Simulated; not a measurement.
# F4Cu4O4H4, PBE +U: a self-consistent calculation at fixed positions

Program: an electronic-structure code (development build), plane waves with its own PAW datasets. The cell is strained, with displaced atoms. It was generated, and needn't be a real material.

## Input

Lengths are in Å, energies in eV and positions fractional. Keys for the starting density, mixing and convergence are left out.

```yaml
crystal:
  lattice:
    - [5.144358, -0.115874, -0.151568]
    - [-0.139373, 6.217344, 0.014055]
    - [-2.049711, 0.053462, 4.562136]
  atoms:
    - { symbol: F, position: [0.377304, 0.38107, 0.73621] }
    - { symbol: F, position: [0.131236, 0.877399, 0.266697] }
    - { symbol: F, position: [0.636675, 0.613978, 0.267747] }
    - { symbol: F, position: [0.864119, 0.113624, 0.73561] }
    - { symbol: Cu, position: [0.277011, 0.119919, 0.003036], spin: 1.0 }
    - { symbol: Cu, position: [0.254363, 0.626403, 0.015455], spin: -1.0 }
    - { symbol: Cu, position: [0.744144, 0.882126, 0.000799], spin: 1.0 }
    - { symbol: Cu, position: [0.747185, 0.38859, 0.987776], spin: -1.0 }
    - { symbol: O, position: [0.14827, 0.360331, 0.172873] }
    - { symbol: O, position: [0.354668, 0.869393, 0.82982] }
    - { symbol: O, position: [0.827669, 0.643918, 0.815578] }
    - { symbol: O, position: [0.66298, 0.140401, 0.179345] }
    - { symbol: H, position: [0.207686, 0.364811, 0.388863] }
    - { symbol: H, position: [0.278085, 0.874014, 0.61288] }
    - { symbol: H, position: [0.793948, 0.62384, 0.627524] }
    - { symbol: H, position: [0.726219, 0.110359, 0.385883] }
kpoints:
  mp_grid: { grid: [4, 3, 4], shift: [0.0, 0.0, 0.0] }
magnetization:
  spin_polarized: true
scf:
  occupations: { method: fermi_dirac }
hamiltonian:
  pseudopotentials: { kind: paw }
  xc: pbe
  hubbard:
    projectors: all-electron-ortho-atomic
    sites: [{ species: Cu, l: d, u_eff: 4.33 }]
basis:
  ecutwfc: 420
```

## Result

- Free energy: -32059.6891 eV per cell, -2003.7306 eV per atom (its zero depends on the PAW datasets)
- Energy extrapolated to zero smearing: -32059.6891 eV per cell
- Valence electrons: 132
- k-points at the start of the run: 26
- Spin: collinear
- Total spin moment of the cell: about 0.0 μB

Electrons near each atom are the smooth valence density's integral over a sphere (radii in Å: F 0.96, Cu 1.40, O 0.95, H 0.66). The spheres may overlap, only waves up to 11 Å⁻¹ are summed, and the values aren't ionic charges. The spin moments are the program's own, from other spheres that don't overlap.

| Atom | Electrons | Spin moment, μB |
|---|---|---|
| F 1 | 6.79 | -0.05 |
| F 2 | 6.76 | 0.04 |
| F 3 | 6.76 | -0.06 |
| F 4 | 6.74 | 0.04 |
| Cu 5 | 19.29 | 0.67 |
| Cu 6 | 19.21 | -0.67 |
| Cu 7 | 19.49 | 0.69 |
| Cu 8 | 19.65 | -0.67 |
| O 9 | 5.91 | -0.04 |
| O 10 | 5.96 | 0.04 |
| O 11 | 6.01 | -0.03 |
| O 12 | 5.98 | 0.04 |
| H 13 | 1.02 | 0.00 |
| H 14 | 1.04 | 0.00 |
| H 15 | 1.30 | 0.00 |
| H 16 | 1.10 | 0.00 |

Long-wave Fourier components of the smooth valence density, as its integral over the cell times exp(-iG·r), in electrons:

| h k l | d, Å | Re | Im |
|---|---|---|---|
| 0 1 0 | 6.213 | 0.34 | 1.04 |
| 1 0 0 | 4.628 | -4.58 | 1.56 |
| 0 0 1 | 4.500 | 70.8 | -0.62 |
| 1 0 -1 | 4.296 | -0.81 | 1.34 |
| 1 -1 0 | 3.783 | 2.82 | -2.16 |
| 0 1 1 | 3.649 | 3.24 | 0.90 |
| 1 1 0 | 3.643 | 2.68 | 0.24 |
| 0 1 -1 | 3.640 | -2.55 | 0.39 |
| 1 -1 -1 | 3.600 | -5.51 | -2.57 |
| 1 1 -1 | 3.471 | -5.13 | 0.67 |
| 0 2 0 | 3.106 | 3.52 | -0.06 |
| 1 0 1 | 2.692 | -6.70 | -1.02 |
| 1 -2 0 | 2.627 | 23.1 | 1.20 |
| 1 -2 -1 | 2.565 | 70.3 | 0.82 |

This state isn't known to be the ground state.
